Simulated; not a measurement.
# Au2Ho2, r2SCAN: a self-consistent calculation at fixed positions

Program: an electronic-structure code (development build), plane waves with its own PAW datasets. The cell matches entry 1510177 of the Crystallography Open Database, at 1.005 times its volume per atom.

## Input

Lengths are in Å, energies in eV and positions fractional. Keys for the starting density, mixing and convergence are left out.

```yaml
crystal:
  lattice:
    - [3.54734366, 3.54734366, 0.0]
    - [3.54734366, -3.54734366, 0.0]
    - [0.0, 0.0, 3.54734366]
  atoms:
    - { symbol: Au, position: [0.0, 0.0, 0.0] }
    - { symbol: Au, position: [0.5, 0.5, 0.0] }
    - { symbol: Ho, position: [0.0, 0.5, 0.5], spin: 4.0 }
    - { symbol: Ho, position: [0.5, 0.0, 0.5], spin: -4.0 }
kpoints:
  mp_grid: { grid: [4, 4, 5], shift: [0.5, 0.5, 0.5] }
magnetization:
  spin_polarized: true
scf:
  occupations: { method: gaussian, width: 0.1236 }
hamiltonian:
  pseudopotentials: { kind: paw }
  xc: r2scan
basis:
  ecutwfc: 500
```

## Result

- Free energy: -48994.7434 eV per cell, -12248.6858 eV per atom (its zero depends on the PAW datasets)
- Energy extrapolated to zero smearing: -48994.7146 eV per cell
- Valence electrons: 80
- k-points at the start of the run: 40 (the crystal's symmetry wasn't imposed)
- Spin: collinear
- Total spin moment of the cell: about 0.0 μB

Electrons near each atom are the smooth valence density's integral over a sphere (radii in Å: Au 1.40, Ho 1.40). The spheres may overlap, only waves up to 11 Å⁻¹ are summed, and the values aren't ionic charges. The spin moments are the program's own, from other spheres that don't overlap.

| Atom | Electrons | Spin moment, μB |
|---|---|---|
| Au 1 | 17.98 | 0.00 |
| Au 2 | 17.98 | 0.00 |
| Ho 3 | 18.84 | 3.77 |
| Ho 4 | 18.84 | -3.78 |

Long-wave Fourier components of the smooth valence density, as its integral over the cell times exp(-iG·r), in electrons:

| h k l | d, Å | Re | Im |
|---|---|---|---|
| 0 0 1 | 3.547 | -2.97 | 0.00 |
| 1 1 0 | 3.547 | -3.05 | 0.00 |
| 1 -1 0 | 3.547 | -3.05 | 0.00 |
| 0 2 0 | 2.508 | 42.9 | 0.00 |
| 1 1 1 | 2.508 | 42.9 | 0.00 |
| 1 1 -1 | 2.508 | 42.9 | 0.00 |
| 1 -1 1 | 2.508 | 42.9 | 0.00 |
| 1 -1 -1 | 2.508 | 42.9 | 0.00 |
| 2 0 0 | 2.508 | 42.9 | 0.00 |
| 0 2 1 | 2.048 | -4.89 | 0.00 |
| 0 2 -1 | 2.048 | -4.89 | 0.00 |
| 2 0 1 | 2.048 | -4.90 | 0.00 |
| 2 0 -1 | 2.048 | -4.89 | 0.00 |
| 0 0 2 | 1.774 | 27.0 | 0.00 |

This state isn't known to be the ground state. An open f shell has many self-consistent states, and a run often ends in a higher one.
